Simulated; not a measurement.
# BaSb2O6, PBE: a self-consistent calculation at fixed positions

Program: an electronic-structure code (development build), plane waves with its own PAW datasets. The cell is strained, with displaced atoms. It was generated, and needn't be a real material.

## Input

Lengths are in Å, energies in eV and positions fractional. Keys for the starting density, mixing and convergence are left out.

```yaml
crystal:
  lattice:
    - [2.765986, 4.605008, 0.003171]
    - [-2.765209, 4.604559, 0.042609]
    - [-0.042833, 0.028707, 6.060633]
  atoms:
    - { symbol: Ba, position: [0.08292, 0.971148, 0.023254] }
    - { symbol: Sb, position: [0.341043, 0.33116, 0.48895] }
    - { symbol: Sb, position: [0.659098, 0.6779, 0.489259] }
    - { symbol: O, position: [0.436453, 0.608929, 0.342749] }
    - { symbol: O, position: [0.0039, 0.41652, 0.261726] }
    - { symbol: O, position: [0.61255, 0.977129, 0.279347] }
    - { symbol: O, position: [0.960548, 0.644557, 0.703671] }
    - { symbol: O, position: [0.607274, 0.359913, 0.695827] }
    - { symbol: O, position: [0.328466, 0.050752, 0.670173] }
kpoints:
  mp_grid: { grid: [4, 4, 3], shift: [0.5, 0.0, 0.5] }
magnetization:
  spin_polarized: false
scf:
  occupations: { method: fermi_dirac }
  lower_state_search: "off"
hamiltonian:
  pseudopotentials: { kind: paw }
  xc: pbe
basis:
  ecutwfc: 420
```

## Result

- Free energy: -22321.7048 eV per cell, -2480.1894 eV per atom (its zero depends on the PAW datasets)
- Energy extrapolated to zero smearing: -22321.7048 eV per cell
- Valence electrons: 76
- k-points at the start of the run: 24
- Spin: not polarised

Electrons near each atom are the smooth valence density's integral over a sphere (radii in Å: Ba 1.40, Sb 1.40, O 0.95). The spheres may overlap, only waves up to 11 Å⁻¹ are summed, and the values aren't ionic charges.

| Atom | Electrons |
|---|---|
| Ba 1 | 7.31 |
| Sb 2 | 13.68 |
| Sb 3 | 14.24 |
| O 4 | 6.02 |
| O 5 | 5.59 |
| O 6 | 5.68 |
| O 7 | 5.58 |
| O 8 | 5.65 |
| O 9 | 5.73 |

Long-wave Fourier components of the smooth valence density, as the integral over the cell of the density times exp(-iG·r), in electrons:

| h k l | d, Å | Re | Im |
|---|---|---|---|
| 0 0 1 | 6.060 | -28.7 | -2.89 |
| 1 0 0 | 4.742 | -12.3 | -1.77 |
| 0 1 0 | 4.741 | -9.70 | 1.24 |
| 1 1 0 | 4.605 | -12.6 | -2.17 |
| 0 1 1 | 3.765 | 17.5 | 0.67 |
| 1 0 -1 | 3.748 | 18.2 | -2.78 |
| 1 0 1 | 3.722 | 19.7 | 0.48 |
| 0 1 -1 | 3.703 | 12.8 | -1.05 |
| 1 1 1 | 3.684 | 11.9 | 1.33 |
| 1 1 -1 | 3.649 | 15.8 | -3.14 |
| 0 0 2 | 3.030 | 0.44 | -1.34 |
| 1 -1 0 | 2.765 | 11.7 | -4.60 |
| 2 1 0 | 2.684 | 2.35 | -1.36 |
| 1 2 0 | 2.684 | 8.83 | -2.20 |

This state isn't known to be the ground state.
